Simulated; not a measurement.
# Te4Cl4S12Ag12, r2SCAN: a self-consistent calculation at fixed positions

Program: an electronic-structure code (development build), plane waves with its own PAW datasets. The cell is disordered. It was generated, and needn't be a real material.

## Input

Lengths are in Å, energies in eV and positions fractional. Keys for the starting density, mixing and convergence are left out.

```yaml
crystal:
  lattice:
    - [9.423742, -0.749906, 1.775728]
    - [1.526363, 10.353053, 1.778216]
    - [0.217726, 1.144016, 8.703738]
  atoms:
    - { symbol: Te, position: [0.879598, 0.153429, 0.150071] }
    - { symbol: Te, position: [0.046669, 0.142075, 0.565264] }
    - { symbol: Te, position: [0.846628, 0.679811, 0.770495] }
    - { symbol: Te, position: [0.242983, 0.531798, 0.763089] }
    - { symbol: Cl, position: [0.087454, 0.882762, 0.829404] }
    - { symbol: Cl, position: [0.714999, 0.733152, 0.458379] }
    - { symbol: Cl, position: [0.624699, 0.92996, 0.828776] }
    - { symbol: Cl, position: [0.035762, 0.627362, 0.999418] }
    - { symbol: S, position: [0.495267, 0.653666, 0.124044] }
    - { symbol: S, position: [0.292931, 0.53238, 0.066752] }
    - { symbol: S, position: [0.609562, 0.846525, 0.184641] }
    - { symbol: S, position: [0.98169, 0.648757, 0.445253] }
    - { symbol: S, position: [0.659421, 0.094607, 0.000962] }
    - { symbol: S, position: [0.107924, 0.99364, 0.303317] }
    - { symbol: S, position: [0.166019, 0.19463, 0.819992] }
    - { symbol: S, position: [0.889387, 0.828906, 0.098027] }
    - { symbol: S, position: [0.686218, 0.373606, 0.016646] }
    - { symbol: S, position: [0.086768, 0.412435, 0.604456] }
    - { symbol: S, position: [0.483074, 0.67938, 0.813338] }
    - { symbol: S, position: [0.115619, 0.789512, 0.573676] }
    - { symbol: Ag, position: [0.346986, 0.345141, 0.365496] }
    - { symbol: Ag, position: [0.484233, 0.298586, 0.798788] }
    - { symbol: Ag, position: [0.184395, 0.769381, 0.156954] }
    - { symbol: Ag, position: [0.976334, 0.422683, 0.31089] }
    - { symbol: Ag, position: [0.199322, 0.265452, 0.108114] }
    - { symbol: Ag, position: [0.677111, 0.272515, 0.424424] }
    - { symbol: Ag, position: [0.41925, 0.84265, 0.490925] }
    - { symbol: Ag, position: [0.413594, 0.082889, 0.63267] }
    - { symbol: Ag, position: [0.504717, 0.54696, 0.472222] }
    - { symbol: Ag, position: [0.368781, 0.015987, 0.022969] }
    - { symbol: Ag, position: [0.818123, 0.964754, 0.514769] }
    - { symbol: Ag, position: [0.776499, 0.444232, 0.646705] }
kpoints:
  mp_grid: { grid: [2, 2, 2], shift: [0.0, 0.5, 0.0] }
magnetization:
  spin_polarized: false
scf:
  occupations: { method: fermi_dirac, width: 0.0432 }
  lower_state_search: "off"
hamiltonian:
  pseudopotentials: { kind: paw }
  xc: r2scan
basis:
  ecutwfc: 500
```

## Result

- Free energy: -134411.0735 eV per cell, -4200.3460 eV per atom (its zero depends on the PAW datasets)
- Energy extrapolated to zero smearing: -134411.0185 eV per cell
- Valence electrons: 392
- k-points at the start of the run: 4
- Spin: not polarised

Electrons near each atom are the smooth valence density's integral over a sphere (radii in Å: Te 1.40, Cl 1.28, S 1.32, Ag 1.40). The spheres may overlap, only waves up to 11 Å⁻¹ are summed, and the values aren't ionic charges.

| Atom | Electrons |
|---|---|
| Te 1 | 13.78 |
| Te 2 | 13.80 |
| Te 3 | 13.77 |
| Te 4 | 13.82 |
| Cl 5 | 6.11 |
| Cl 6 | 6.14 |
| Cl 7 | 6.10 |
| Cl 8 | 6.15 |
| S 9 | 4.94 |
| S 10 | 5.05 |
| S 11 | 4.93 |
| S 12 | 4.99 |
| S 13 | 4.92 |
| S 14 | 5.02 |
| S 15 | 5.01 |
| S 16 | 4.90 |
| S 17 | 4.92 |
| S 18 | 5.02 |
| S 19 | 4.91 |
| S 20 | 4.95 |
| Ag 21 | 17.77 |
| Ag 22 | 17.77 |
| Ag 23 | 17.77 |
| Ag 24 | 17.78 |
| Ag 25 | 17.80 |
| Ag 26 | 17.78 |
| Ag 27 | 17.78 |
| Ag 28 | 17.77 |
| Ag 29 | 17.80 |
| Ag 30 | 17.78 |
| Ag 31 | 17.78 |
| Ag 32 | 17.79 |

Long-wave Fourier components of the smooth valence density, as its integral over the cell times exp(-iG·r), in electrons:

| h k l | d, Å | Re | Im |
|---|---|---|---|
| 0 1 0 | 10.129 | -8.06 | -25.6 |
| 1 0 0 | 9.423 | -12.7 | -22.0 |
| 0 0 1 | 8.253 | -44.3 | 2.08 |
| 0 1 1 | 7.534 | 7.12 | 3.40 |
| 1 1 0 | 7.040 | -6.62 | 3.94 |
| 1 0 1 | 6.839 | -1.06 | -61.2 |
| 1 -1 0 | 6.766 | -2.32 | -11.4 |
| 1 1 1 | 6.526 | -29.4 | -4.48 |
| 1 0 -1 | 5.725 | 25.6 | -12.7 |
| 0 1 -1 | 5.658 | 23.8 | 8.87 |
| 1 -1 -1 | 5.401 | -48.1 | -17.1 |
| 1 -1 1 | 5.079 | 24.3 | -0.11 |
| 0 2 0 | 5.064 | -8.99 | 17.3 |
| 0 2 1 | 4.997 | 5.64 | 5.21 |

This state isn't known to be the ground state.
